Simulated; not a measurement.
# Sn2Na6Zn, PBE: a self-consistent calculation at fixed positions

Program: an electronic-structure code (development build), plane waves with its own PAW datasets. The cell is a crystal's, with a point defect. It was generated, and needn't be a real material.

## Input

Lengths are in Å, energies in eV and positions fractional. Keys for the starting density, mixing and convergence are left out.

```yaml
crystal:
  lattice:
    - [0.001847, 5.457538, 0.008813]
    - [5.030751, -2.727069, -0.008751]
    - [1.313992, -0.014411, -9.284309]
  atoms:
    - { symbol: Sn, position: [0.145302, 0.295221, 0.744934] }
    - { symbol: Sn, position: [0.86067, 0.716508, 0.256802] }
    - { symbol: Na, position: [0.016257, 0.00508, 0.995583] }
    - { symbol: Na, position: [0.471489, 0.939125, 0.7236] }
    - { symbol: Na, position: [0.532854, 0.076532, 0.281648] }
    - { symbol: Na, position: [0.292124, 0.578712, 0.06078] }
    - { symbol: Na, position: [0.712999, 0.404278, 0.937316] }
    - { symbol: Na, position: [0.15638, 0.340319, 0.420588] }
    - { symbol: Zn, position: [0.836751, 0.656997, 0.588855] }
kpoints:
  mp_grid: { grid: [4, 4, 2], shift: [0.0, 0.0, 0.0] }
magnetization:
  spin_polarized: false
scf:
  occupations: { method: fermi_dirac }
  lower_state_search: "off"
hamiltonian:
  pseudopotentials: { kind: paw }
  xc: pbe
basis:
  ecutwfc: 420
```

## Result

- Free energy: -24285.6541 eV per cell, -2698.4060 eV per atom (its zero depends on the PAW datasets)
- Energy extrapolated to zero smearing: -24285.5966 eV per cell
- Valence electrons: 94
- k-points at the start of the run: 20
- Spin: not polarised

Electrons near each atom are the smooth valence density's integral over a sphere (radii in Å: Sn 1.40, Na 1.40, Zn 1.40). The spheres may overlap, only waves up to 11 Å⁻¹ are summed, and the values aren't ionic charges.

| Atom | Electrons |
|---|---|
| Sn 1 | 12.22 |
| Sn 2 | 12.22 |
| Na 3 | 8.53 |
| Na 4 | 8.25 |
| Na 5 | 8.26 |
| Na 6 | 8.28 |
| Na 7 | 8.28 |
| Na 8 | 8.24 |
| Zn 9 | 10.84 |

Long-wave Fourier components of the smooth valence density, as its integral over the cell times exp(-iG·r), in electrons:

| h k l | d, Å | Re | Im |
|---|---|---|---|
| 0 0 1 | 9.283 | 3.09 | 2.36 |
| 0 1 0 | 4.981 | -6.85 | 0.65 |
| 1 0 0 | 4.789 | 12.3 | 1.57 |
| 1 -1 0 | 4.784 | 9.13 | -2.72 |
| 0 1 1 | 4.672 | 12.1 | -3.44 |
| 0 0 2 | 4.642 | -9.14 | -1.45 |
| 1 -1 -1 | 4.380 | 6.26 | 1.49 |
| 1 0 1 | 4.373 | 4.59 | -2.01 |
| 0 1 -1 | 4.152 | -8.00 | -1.11 |
| 1 0 -1 | 4.147 | -7.85 | -3.16 |
| 1 -1 1 | 4.136 | -7.28 | 1.69 |
| 0 1 2 | 3.663 | 4.66 | 2.06 |
| 1 -1 -2 | 3.455 | 10.2 | 1.60 |
| 1 0 2 | 3.447 | 10.5 | -1.21 |

This state isn't known to be the ground state.
